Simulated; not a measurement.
# Ca11O12, r2SCAN: a self-consistent calculation at fixed positions

Program: an electronic-structure code (development build), plane waves with its own PAW datasets. The cell is a crystal's, with a point defect. It was generated, and needn't be a real material.

## Input

Lengths are in Å, energies in eV and positions fractional. Keys for the starting density, mixing and convergence are left out.

```yaml
crystal:
  lattice:
    - [0.0, 4.83949892, 4.83949892]
    - [4.83949892, 0.0, 4.83949892]
    - [7.25924839, 7.25924839, 0.0]
  atoms:
    - { symbol: Ca, position: [0.0, 0.0, 0.333333333] }
    - { symbol: Ca, position: [0.0, 0.0, 0.666666667] }
    - { symbol: Ca, position: [0.0, 0.5, 0.0] }
    - { symbol: Ca, position: [0.0, 0.5, 0.333333333] }
    - { symbol: Ca, position: [0.0, 0.5, 0.666666667] }
    - { symbol: Ca, position: [0.5, 0.0, 0.0] }
    - { symbol: Ca, position: [0.5, 0.0, 0.333333333] }
    - { symbol: Ca, position: [0.5, 0.0, 0.666666667] }
    - { symbol: Ca, position: [0.5, 0.5, 0.0] }
    - { symbol: Ca, position: [0.5, 0.5, 0.333333333] }
    - { symbol: Ca, position: [0.5, 0.5, 0.666666667] }
    - { symbol: O, position: [0.25, 0.25, 0.166666667] }
    - { symbol: O, position: [0.25, 0.25, 0.5] }
    - { symbol: O, position: [0.25, 0.25, 0.833333333], spin: 0.1667 }
    - { symbol: O, position: [0.25, 0.75, 0.166666667], spin: 0.1667 }
    - { symbol: O, position: [0.25, 0.75, 0.5] }
    - { symbol: O, position: [0.25, 0.75, 0.833333333], spin: 0.1667 }
    - { symbol: O, position: [0.75, 0.25, 0.166666667], spin: 0.1667 }
    - { symbol: O, position: [0.75, 0.25, 0.5] }
    - { symbol: O, position: [0.75, 0.25, 0.833333333], spin: 0.1667 }
    - { symbol: O, position: [0.75, 0.75, 0.166666667], spin: 0.1667 }
    - { symbol: O, position: [0.75, 0.75, 0.5] }
    - { symbol: O, position: [0.75, 0.75, 0.833333333] }
kpoints:
  mp_grid: { grid: [3, 3, 2], shift: [0.5, 0.5, 0.5] }
magnetization:
  spin_polarized: true
scf:
  occupations: { method: gaussian, width: 0.0234 }
hamiltonian:
  pseudopotentials: { kind: paw }
  xc: r2scan
basis:
  ecutwfc: 500
total_charge: -1
```

## Result

- Free energy: -26890.8441 eV per cell, -1169.1671 eV per atom (its zero depends on the PAW datasets)
- Energy extrapolated to zero smearing: -26890.8415 eV per cell
- Valence electrons: 183
- k-points at the start of the run: 6
- Spin: collinear
- Total spin moment of the cell: about 1.0 μB

Electrons near each atom are the smooth valence density's integral over a sphere (radii in Å: Ca 1.40, O 0.95). The spheres may overlap, only waves up to 11 Å⁻¹ are summed, and the values aren't ionic charges. The spin moments are the program's own, from other spheres that don't overlap.

| Atom | Electrons | Spin moment, μB |
|---|---|---|
| Ca 1 | 8.61 | 0.00 |
| Ca 2 | 8.61 | 0.00 |
| Ca 3 | 8.60 | -0.01 |
| Ca 4 | 8.61 | 0.00 |
| Ca 5 | 8.61 | 0.00 |
| Ca 6 | 8.60 | -0.01 |
| Ca 7 | 8.61 | 0.00 |
| Ca 8 | 8.61 | 0.00 |
| Ca 9 | 8.60 | -0.01 |
| Ca 10 | 8.64 | 0.00 |
| Ca 11 | 8.64 | 0.00 |
| O 12 | 5.70 | 0.00 |
| O 13 | 5.70 | 0.00 |
| O 14 | 5.63 | 0.17 |
| O 15 | 5.63 | 0.16 |
| O 16 | 5.70 | 0.01 |
| O 17 | 5.63 | 0.16 |
| O 18 | 5.63 | 0.16 |
| O 19 | 5.70 | 0.01 |
| O 20 | 5.63 | 0.16 |
| O 21 | 5.63 | 0.17 |
| O 22 | 5.70 | 0.00 |
| O 23 | 5.70 | 0.00 |

Long-wave Fourier components of the smooth valence density, as its integral over the cell times exp(-iG·r), in electrons:

| h k l | d, Å | Re | Im |
|---|---|---|---|
| 0 0 1 | 8.382 | -8.84 | 0.00 |
| 1 1 1 | 5.927 | -8.12 | 0.00 |
| 0 1 1 | 5.588 | -7.95 | 0.00 |
| 1 0 1 | 5.588 | -7.95 | 0.00 |
| 0 1 0 | 5.588 | -7.97 | 0.00 |
| 1 0 0 | 5.588 | -7.97 | 0.00 |
| 1 1 2 | 4.840 | -7.53 | 0.00 |
| 1 1 0 | 4.840 | -7.49 | 0.00 |
| 0 0 2 | 4.191 | -7.04 | 0.00 |
| 0 1 2 | 4.066 | -6.87 | 0.00 |
| 1 0 2 | 4.066 | -6.87 | 0.00 |
| 0 1 -1 | 4.066 | -6.86 | 0.00 |
| 1 0 -1 | 4.066 | -6.86 | 0.00 |
| 1 1 3 | 3.422 | -6.13 | 0.00 |

This state isn't known to be the ground state.
